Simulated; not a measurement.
# Ba2WNiO6, PBEsol +U: a self-consistent calculation at fixed positions

Program: an electronic-structure code (development build), plane waves with its own PAW datasets. The cell is a slab in vacuum. It was generated, and needn't be a real material.

## Input

Lengths are in Å, energies in eV and positions fractional. Keys for the starting density, mixing and convergence are left out.

```yaml
crystal:
  lattice:
    - [8.039924, 0.0, 0.0]
    - [0.015843, -5.685198, 0.0]
    - [0.0, 0.0, 18.53032145]
  atoms:
    - { symbol: Ba, position: [0.621574, 0.869594, 0.54129236] }
    - { symbol: Ba, position: [0.136152, 0.858702, 0.53007821] }
    - { symbol: W, position: [0.360609, 0.367948, 0.53267935], spin: 1.0 }
    - { symbol: Ni, position: [0.876085, 0.362134, 0.5309783], spin: 2.0 }
    - { symbol: O, position: [0.391351, 0.649078, 0.46065334] }
    - { symbol: O, position: [0.619257, 0.384947, 0.53133352] }
    - { symbol: O, position: [0.882004, 0.630973, 0.45870764] }
    - { symbol: O, position: [0.120546, 0.367647, 0.52857768] }
    - { symbol: O, position: [0.882177, 0.135901, 0.46164453] }
    - { symbol: O, position: [0.368412, 0.149053, 0.46142796] }
kpoints:
  mp_grid: { grid: [3, 3, 1], shift: [0.5, 0.5, 0.0] }
magnetization:
  spin_polarized: true
scf:
  occupations: { method: fermi_dirac }
  lower_state_search: "off"
hamiltonian:
  pseudopotentials: { kind: paw }
  xc: pbesol
  hubbard:
    projectors: all-electron-ortho-atomic
    sites:
      - { species: Ni, l: d, u: 2.45, j: 0.86 }
      - { species: W, l: d, u: 3.42, j: 0.8 }
efield:
  axis: 3
  dipole_correction: true
  amplitude: -0.068
basis:
  ecutwfc: 420
```

## Result

- Free energy: -31142.6932 eV per cell, -3114.2693 eV per atom (its zero depends on the PAW datasets)
- Energy extrapolated to zero smearing: -31142.6359 eV per cell
- Valence electrons: 88
- k-points at the start of the run: 5
- Spin: collinear
- Total spin moment of the cell: about 2.4 μB

Electrons near each atom are the smooth valence density's integral over a sphere (radii in Å: Ba 1.40, W 1.40, Ni 1.38, O 0.95). The spheres may overlap, only waves up to 11 Å⁻¹ are summed, and the values aren't ionic charges. The spin moments are the program's own, from other spheres that don't overlap.

| Atom | Electrons | Spin moment, μB |
|---|---|---|
| Ba 1 | 7.34 | 0.01 |
| Ba 2 | 7.38 | 0.01 |
| W 3 | 12.78 | 0.21 |
| Ni 4 | 17.85 | 1.09 |
| O 5 | 5.46 | 0.03 |
| O 6 | 5.55 | 0.05 |
| O 7 | 5.34 | -0.14 |
| O 8 | 5.63 | 0.01 |
| O 9 | 5.40 | 0.21 |
| O 10 | 5.59 | -0.04 |

Long-wave Fourier components of the smooth valence density, as its integral over the cell times exp(-iG·r), in electrons:

| h k l | d, Å | Re | Im |
|---|---|---|---|
| 0 0 1 | 18.530 | -84.5 | 6.58 |
| 0 0 2 | 9.265 | 74.9 | -12.0 |
| 1 0 0 | 8.040 | 3.77 | 1.90 |
| 1 0 1 | 7.376 | -4.52 | -1.88 |
| 1 0 -1 | 7.376 | -3.26 | -1.91 |
| 0 0 3 | 6.177 | -61.0 | 15.6 |
| 1 0 2 | 6.072 | 5.48 | 1.54 |
| 1 0 -2 | 6.072 | 2.83 | 2.11 |
| 0 1 0 | 5.685 | -17.3 | -18.4 |
| 0 1 1 | 5.435 | 20.4 | 15.0 |
| 0 1 -1 | 5.435 | 13.4 | 20.9 |
| 1 0 3 | 4.898 | -6.43 | -0.68 |
| 1 0 -3 | 4.898 | -2.27 | -2.55 |
| 0 1 2 | 4.846 | -22.5 | -11.1 |

This state isn't known to be the ground state.
